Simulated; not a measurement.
# MnO, r2SCAN +U: a self-consistent calculation at fixed positions

Program: an electronic-structure code (development build), plane waves with its own PAW datasets. The cell is a known structure type with other elements put in, at an estimated volume. It was generated, and needn't be a real material.

## Input

Lengths are in Å, energies in eV and positions fractional. Keys for the starting density, mixing and convergence are left out.

```yaml
crystal:
  lattice:
    - [0.0, 2.19914666, 2.19914666]
    - [2.19914666, 0.0, 2.19914666]
    - [2.19914666, 2.19914666, 0.0]
  atoms:
    - { symbol: Mn, position: [0.0, 0.0, 0.0], spin: 5.0 }
    - { symbol: O, position: [0.5, 0.5, 0.5] }
kpoints:
  mp_grid: { grid: [7, 7, 7], shift: [0.0, 0.0, 0.0] }
magnetization:
  spin_polarized: true
scf:
  occupations: { method: fermi_dirac }
hamiltonian:
  pseudopotentials: { kind: paw }
  xc: r2scan
  hubbard:
    projectors: all-electron-ortho-atomic
    sites: [{ species: Mn, l: d, u_eff: 6.69 }]
basis:
  ecutwfc: 500
```

## Result

- Free energy: -4472.7398 eV per cell, -2236.3699 eV per atom (its zero depends on the PAW datasets)
- Energy extrapolated to zero smearing: -4472.7398 eV per cell
- Valence electrons: 21
- k-points at the start of the run: 20
- Spin: collinear
- Total spin moment of the cell: about 5.0 μB

Electrons near each atom are the smooth valence density's integral over a sphere (radii in Å: Mn 1.40, O 0.95). The spheres may overlap, only waves up to 11 Å⁻¹ are summed, and the values aren't ionic charges. The spin moments are the program's own, from other spheres that don't overlap.

| Atom | Electrons | Spin moment, μB |
|---|---|---|
| Mn 1 | 14.22 | 4.34 |
| O 2 | 5.78 | 0.14 |

Eigenvalues of the Hubbard occupation matrices (spin up; spin down):

- Mn 1 3d: 1.00 1.00 1.00 1.00 1.00; 0.02 0.02 0.02 0.07 0.07

Long-wave Fourier components of the smooth valence density, as its integral over the cell times exp(-iG·r), in electrons:

| h k l | d, Å | Re | Im |
|---|---|---|---|
| 0 0 1 | 2.539 | 5.28 | 0.00 |
| 0 1 0 | 2.539 | 5.28 | 0.00 |
| 1 0 0 | 2.539 | 5.28 | 0.00 |
| 1 1 1 | 2.539 | 5.28 | 0.00 |
| 0 1 1 | 2.199 | 11.8 | 0.00 |
| 1 0 1 | 2.199 | 11.8 | 0.00 |
| 1 1 0 | 2.199 | 11.8 | 0.00 |
| 0 1 -1 | 1.555 | 7.55 | 0.00 |
| 1 0 -1 | 1.555 | 7.55 | 0.00 |
| 1 1 2 | 1.555 | 7.55 | 0.00 |
| 1 2 1 | 1.555 | 7.55 | 0.00 |
| 1 -1 0 | 1.555 | 7.55 | 0.00 |
| 2 1 1 | 1.555 | 7.55 | 0.00 |
| 0 1 2 | 1.326 | 3.01 | 0.00 |

This state isn't known to be the ground state.
